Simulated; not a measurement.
# PrBRh3, PBE +U: a self-consistent calculation at fixed positions

Program: an electronic-structure code (development build), plane waves with its own PAW datasets. The cell is strained, with displaced atoms. It was generated, and needn't be a real material.

## Input

Lengths are in Å, energies in eV and positions fractional. Keys for the starting density, mixing and convergence are left out.

```yaml
crystal:
  lattice:
    - [4.130179, 0.014085, -0.038683]
    - [0.014085, 4.054169, -0.031947]
    - [-0.038683, -0.031947, 4.154397]
  atoms:
    - { symbol: Pr, position: [0.948642, 0.024657, 0.00639], spin: 2.0 }
    - { symbol: B, position: [0.507013, 0.520649, 0.507668] }
    - { symbol: Rh, position: [0.065479, 0.482974, 0.502772], spin: 1.0 }
    - { symbol: Rh, position: [0.468563, 0.034953, 0.504823], spin: 1.0 }
    - { symbol: Rh, position: [0.543824, 0.539576, 0.017835], spin: 1.0 }
kpoints:
  mp_grid: { grid: [4, 5, 4], shift: [0.0, 0.0, 0.5] }
magnetization:
  spin_polarized: true
scf:
  occupations: { method: fermi_dirac }
hamiltonian:
  pseudopotentials: { kind: paw }
  xc: pbe
  hubbard:
    projectors: all-electron-ortho-atomic
    sites:
      - { species: Pr, l: f, u_eff: 2.22 }
      - { species: Rh, l: d, u_eff: 3.17 }
basis:
  ecutwfc: 420
```

## Result

- Free energy: -26293.6933 eV per cell, -5258.7387 eV per atom (its zero depends on the PAW datasets)
- Energy extrapolated to zero smearing: -26293.6472 eV per cell
- Valence electrons: 67
- k-points at the start of the run: 40
- Spin: collinear
- Total spin moment of the cell: about 1.8 μB

Electrons near each atom are the smooth valence density's integral over a sphere (radii in Å: Pr 1.40, B 1.15, Rh 1.40). The spheres may overlap, only waves up to 11 Å⁻¹ are summed, and the values aren't ionic charges. The spin moments are the program's own, from other spheres that don't overlap.

| Atom | Electrons | Spin moment, μB |
|---|---|---|
| Pr 1 | 10.71 | 1.89 |
| B 2 | 3.78 | 0.01 |
| Rh 3 | 16.90 | -0.06 |
| Rh 4 | 16.86 | -0.09 |
| Rh 5 | 16.78 | -0.09 |

Long-wave Fourier components of the smooth valence density, as the integral over the cell of the density times exp(-iG·r), in electrons:

| h k l | d, Å | Re | Im |
|---|---|---|---|
| 0 0 1 | 4.154 | -7.21 | -1.09 |
| 1 0 0 | 4.130 | -7.89 | -1.66 |
| 0 1 0 | 4.054 | -7.03 | -2.01 |
| 1 0 -1 | 2.956 | -3.53 | 10.2 |
| 0 1 -1 | 2.924 | -3.72 | 4.02 |
| 1 1 0 | 2.903 | -4.91 | -1.14 |
| 1 0 1 | 2.902 | -2.51 | 11.5 |
| 1 -1 0 | 2.883 | -2.23 | 3.24 |
| 0 1 1 | 2.879 | -3.07 | 5.96 |
| 1 1 -1 | 2.407 | 27.7 | -5.02 |
| 1 -1 -1 | 2.371 | 25.9 | 1.98 |
| 1 -1 1 | 2.366 | 26.0 | -0.85 |
| 1 1 1 | 2.353 | 25.9 | -7.54 |
| 0 0 2 | 2.077 | 24.3 | -2.54 |

This state isn't known to be the ground state. An open f shell has many self-consistent states, and a run often ends in a higher one.
